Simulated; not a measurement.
# Cl8Sn4Ge, r2SCAN: a self-consistent calculation at fixed positions

Program: an electronic-structure code (development build), plane waves with its own PAW datasets. The cell is a crystal's, with a point defect. It was generated, and needn't be a real material.

## Input

Lengths are in Å, energies in eV and positions fractional. Keys for the starting density, mixing and convergence are left out.

```yaml
crystal:
  lattice:
    - [8.267168, 0.013098, -0.036839]
    - [0.015475, 9.675727, 0.091612]
    - [-0.020941, 0.04408, 4.645638]
  atoms:
    - { symbol: Cl, position: [0.989003, 0.837368, 0.189785] }
    - { symbol: Cl, position: [0.981996, 0.139957, 0.791313] }
    - { symbol: Cl, position: [0.515945, 0.664709, 0.268808] }
    - { symbol: Cl, position: [0.49185, 0.349153, 0.798965] }
    - { symbol: Cl, position: [0.641171, 0.07567, 0.232805] }
    - { symbol: Cl, position: [0.345086, 0.946566, 0.738957] }
    - { symbol: Cl, position: [0.128309, 0.408964, 0.212915] }
    - { symbol: Cl, position: [0.83519, 0.597886, 0.741912] }
    - { symbol: Sn, position: [0.262521, 0.06937, 0.188214] }
    - { symbol: Sn, position: [0.753779, 0.931525, 0.726228] }
    - { symbol: Sn, position: [0.74265, 0.430624, 0.243167] }
    - { symbol: Sn, position: [0.257247, 0.55913, 0.754521] }
    - { symbol: Ge, position: [0.520899, 0.132784, 0.824108] }
kpoints:
  mp_grid: { grid: [2, 2, 4], shift: [0.5, 0.5, 0.0] }
magnetization:
  spin_polarized: false
scf:
  occupations: { method: fermi_dirac }
hamiltonian:
  pseudopotentials: { kind: paw }
  xc: r2scan
basis:
  ecutwfc: 500
```

## Result

- Free energy: -37132.7773 eV per cell, -2856.3675 eV per atom (its zero depends on the PAW datasets)
- Energy extrapolated to zero smearing: -37132.7414 eV per cell
- Valence electrons: 126
- k-points at the start of the run: 8
- Spin: not polarised

Electrons near each atom are the smooth valence density's integral over a sphere (radii in Å: Cl 1.28, Sn 1.40, Ge 1.40). The spheres may overlap, only waves up to 11 Å⁻¹ are summed, and the values aren't ionic charges.

| Atom | Electrons |
|---|---|
| Cl 1 | 6.14 |
| Cl 2 | 6.16 |
| Cl 3 | 6.13 |
| Cl 4 | 6.36 |
| Cl 5 | 6.35 |
| Cl 6 | 6.31 |
| Cl 7 | 6.15 |
| Cl 8 | 6.13 |
| Sn 9 | 12.02 |
| Sn 10 | 11.92 |
| Sn 11 | 11.78 |
| Sn 12 | 11.79 |
| Ge 13 | 13.43 |

Long-wave Fourier components of the smooth valence density, as its integral over the cell times exp(-iG·r), in electrons:

| h k l | d, Å | Re | Im |
|---|---|---|---|
| 0 1 0 | 9.674 | 10.4 | -10.3 |
| 1 0 0 | 8.267 | -14.6 | 3.79 |
| 1 1 0 | 6.295 | -8.65 | 10.9 |
| 1 -1 0 | 6.275 | -5.21 | -9.28 |
| 0 2 0 | 4.837 | 31.2 | -12.4 |
| 0 0 1 | 4.645 | 13.9 | 11.1 |
| 0 1 1 | 4.219 | 3.28 | -0.51 |
| 1 2 0 | 4.181 | -15.4 | 10.4 |
| 1 -2 0 | 4.169 | 13.6 | -15.2 |
| 0 1 -1 | 4.157 | 7.60 | -16.1 |
| 2 0 0 | 4.133 | -14.8 | -0.43 |
| 1 0 -1 | 4.065 | -2.56 | 4.34 |
| 1 0 1 | 4.034 | -2.79 | -13.7 |
| 2 1 0 | 3.806 | -1.99 | -6.13 |

This state isn't known to be the ground state.
